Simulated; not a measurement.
# O16Ta3ZnB4, r2SCAN: a self-consistent calculation at fixed positions

Program: an electronic-structure code (development build), plane waves with its own PAW datasets. The cell is a crystal's, with a point defect. It was generated, and needn't be a real material.

## Input

Lengths are in Å, energies in eV and positions fractional. Keys for the starting density, mixing and convergence are left out.

```yaml
crystal:
  lattice:
    - [-0.001576, 6.02304, 5.304775]
    - [3.00159, -3.00962, 2.649343]
    - [3.019556, 3.017815, -2.660409]
  atoms:
    - { symbol: O, position: [0.244983, 0.064824, 0.917807] }
    - { symbol: O, position: [0.739205, 0.552997, 0.415035] }
    - { symbol: O, position: [0.040724, 0.361575, 0.299715] }
    - { symbol: O, position: [0.548249, 0.877952, 0.792643] }
    - { symbol: O, position: [0.089975, 0.25484, 0.749206] }
    - { symbol: O, position: [0.571449, 0.748795, 0.266932] }
    - { symbol: O, position: [0.039074, 0.71002, 0.645175] }
    - { symbol: O, position: [0.539392, 0.209262, 0.141622] }
    - { symbol: O, position: [0.122728, 0.818671, 0.190847] }
    - { symbol: O, position: [0.631476, 0.286659, 0.708354] }
    - { symbol: O, position: [0.339932, 0.184121, 0.487673] }
    - { symbol: O, position: [0.842026, 0.681645, 0.982581] }
    - { symbol: O, position: [0.304337, 0.631332, 0.376111] }
    - { symbol: O, position: [0.790127, 0.121061, 0.883372] }
    - { symbol: O, position: [0.339963, 0.507426, 0.823012] }
    - { symbol: O, position: [0.84606, 0.998623, 0.347265] }
    - { symbol: Ta, position: [0.002669, 0.009418, 0.004355] }
    - { symbol: Ta, position: [0.493624, 0.510679, 0.519789] }
    - { symbol: Ta, position: [0.38103, 0.866236, 0.100876] }
    - { symbol: Zn, position: [0.866002, 0.37235, 0.621369] }
    - { symbol: B, position: [0.256563, 0.242997, 0.752626] }
    - { symbol: B, position: [0.751939, 0.73221, 0.247129] }
    - { symbol: B, position: [0.129866, 0.632613, 0.372052] }
    - { symbol: B, position: [0.623434, 0.153475, 0.888461] }
kpoints:
  mp_grid: { grid: [3, 4, 4], shift: [0.5, 0.0, 0.0] }
magnetization:
  spin_polarized: false
scf:
  occupations: { method: fermi_dirac }
  lower_state_search: "off"
hamiltonian:
  pseudopotentials: { kind: paw }
  xc: r2scan
basis:
  ecutwfc: 500
```

## Result

- Free energy: -42891.7763 eV per cell, -1787.1573 eV per atom (its zero depends on the PAW datasets)
- Energy extrapolated to zero smearing: -42891.5814 eV per cell
- Valence electrons: 159
- k-points at the start of the run: 26
- Spin: not polarised

Electrons near each atom are the smooth valence density's integral over a sphere (radii in Å: O 0.95, Ta 1.40, Zn 1.40, B 1.15). The spheres may overlap, only waves up to 11 Å⁻¹ are summed, and the values aren't ionic charges.

| Atom | Electrons |
|---|---|
| O 1 | 6.13 |
| O 2 | 6.00 |
| O 3 | 5.93 |
| O 4 | 6.08 |
| O 5 | 5.97 |
| O 6 | 6.03 |
| O 7 | 5.88 |
| O 8 | 6.08 |
| O 9 | 6.03 |
| O 10 | 6.09 |
| O 11 | 6.07 |
| O 12 | 5.94 |
| O 13 | 6.06 |
| O 14 | 5.93 |
| O 15 | 6.18 |
| O 16 | 5.88 |
| Ta 17 | 12.34 |
| Ta 18 | 12.44 |
| Ta 19 | 12.07 |
| Zn 20 | 12.28 |
| B 21 | 6.53 |
| B 22 | 5.70 |
| B 23 | 5.41 |
| B 24 | 7.07 |

Long-wave Fourier components of the smooth valence density, as its integral over the cell times exp(-iG·r), in electrons:

| h k l | d, Å | Re | Im |
|---|---|---|---|
| 1 0 0 | 7.962 | -1.50 | -0.21 |
| 0 0 1 | 4.814 | -0.19 | 2.81 |
| 0 1 0 | 4.793 | 0.23 | -0.98 |
| 1 0 1 | 4.265 | 0.30 | -1.91 |
| 1 -1 0 | 4.253 | 0.17 | 0.73 |
| 1 0 -1 | 3.989 | 8.62 | -8.89 |
| 0 1 -1 | 3.984 | 12.4 | 11.7 |
| 2 0 0 | 3.981 | 8.66 | 9.09 |
| 1 1 0 | 3.974 | 11.3 | -9.98 |
| 1 -1 1 | 3.758 | -0.26 | -3.53 |
| 1 1 -1 | 3.396 | 0.40 | 1.82 |
| 2 0 1 | 3.188 | -0.27 | -4.84 |
| 2 -1 0 | 3.185 | 1.97 | -5.80 |
| 2 -1 1 | 3.013 | 48.2 | -0.45 |

This state isn't known to be the ground state.
